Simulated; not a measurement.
# ScRuTi4Os4, a composed functional: a self-consistent calculation at fixed positions

Program: an electronic-structure code (development build), plane waves with its own PAW datasets. The cell is a stack of two films. It was generated, and needn't be a real material.

## Input

Lengths are in Å, energies in eV and positions fractional. Keys for the starting density, mixing and convergence are left out.

```yaml
crystal:
  lattice:
    - [3.123838, 0.004087, 0.008286]
    - [-0.004087, -3.163794, 0.00402]
    - [0.041433, -0.020105, 15.571987]
  atoms:
    - { symbol: Sc, position: [0.252718, 0.169815, 0.051159] }
    - { symbol: Ru, position: [0.806281, 0.658068, 0.159549], spin: 2.0 }
    - { symbol: Ti, position: [0.811736, 0.522435, 0.36563], spin: 1.0 }
    - { symbol: Ti, position: [0.846752, 0.558515, 0.563087], spin: 1.0 }
    - { symbol: Ti, position: [0.799825, 0.53265, 0.744074], spin: 1.0 }
    - { symbol: Ti, position: [0.823849, 0.525718, 0.931956], spin: 1.0 }
    - { symbol: Os, position: [0.325367, 0.007439, 0.269616], spin: 2.0 }
    - { symbol: Os, position: [0.318278, 0.009636, 0.458859], spin: 2.0 }
    - { symbol: Os, position: [0.359618, 0.019612, 0.655209], spin: 2.0 }
    - { symbol: Os, position: [0.351599, 0.997819, 0.837058], spin: 2.0 }
kpoints:
  mp_grid: { grid: [6, 6, 2], shift: [0.5, 0.5, 0.5] }
magnetization:
  spin_polarized: true
scf:
  occupations: { method: fermi_dirac, width: 0.0706 }
hamiltonian:
  pseudopotentials: { kind: paw }
  xc: { exchange: r2scan, correlation: pbe }
basis:
  ecutwfc: 500
```

## Result

- Free energy: -63632.5491 eV per cell, -6363.2549 eV per atom (its zero depends on the PAW datasets)
- Energy extrapolated to zero smearing: -63632.5128 eV per cell
- Valence electrons: 139
- k-points at the start of the run: 36
- Spin: collinear
- Total spin moment of the cell: about 1.4 μB

Electrons near each atom are the smooth valence density's integral over a sphere (radii in Å: Sc 1.40, Ru 1.40, Ti 1.40, Os 1.40). The spheres may overlap, only waves up to 11 Å⁻¹ are summed, and the values aren't ionic charges. The spin moments are the program's own, from other spheres that don't overlap.

| Atom | Electrons | Spin moment, μB |
|---|---|---|
| Sc 1 | 9.81 | 0.26 |
| Ru 2 | 15.15 | -0.06 |
| Ti 3 | 11.27 | 0.01 |
| Ti 4 | 11.25 | 0.00 |
| Ti 5 | 11.49 | 0.03 |
| Ti 6 | 11.14 | 0.71 |
| Os 7 | 14.85 | -0.03 |
| Os 8 | 14.95 | -0.01 |
| Os 9 | 15.14 | -0.01 |
| Os 10 | 15.05 | -0.10 |

Long-wave Fourier components of the smooth valence density, as its integral over the cell times exp(-iG·r), in electrons:

| h k l | d, Å | Re | Im |
|---|---|---|---|
| 0 0 1 | 15.572 | -7.45 | 2.53 |
| 0 0 2 | 7.786 | -9.15 | 1.43 |
| 0 0 3 | 5.191 | -4.76 | 0.81 |
| 0 0 4 | 3.893 | -5.75 | 3.66 |
| 0 1 0 | 3.164 | 6.51 | 7.32 |
| 1 0 0 | 3.124 | -3.84 | -2.10 |
| 0 0 5 | 3.114 | -2.27 | -4.55 |
| 0 1 1 | 3.102 | -2.39 | -1.61 |
| 0 1 -1 | 3.099 | -8.82 | -1.86 |
| 1 0 1 | 3.066 | 4.30 | -0.32 |
| 1 0 -1 | 3.060 | 2.91 | 7.97 |
| 0 1 2 | 2.934 | -1.90 | -4.36 |
| 0 1 -2 | 2.928 | -8.34 | -8.43 |
| 1 0 2 | 2.905 | 9.69 | -4.65 |

This state isn't known to be the ground state.
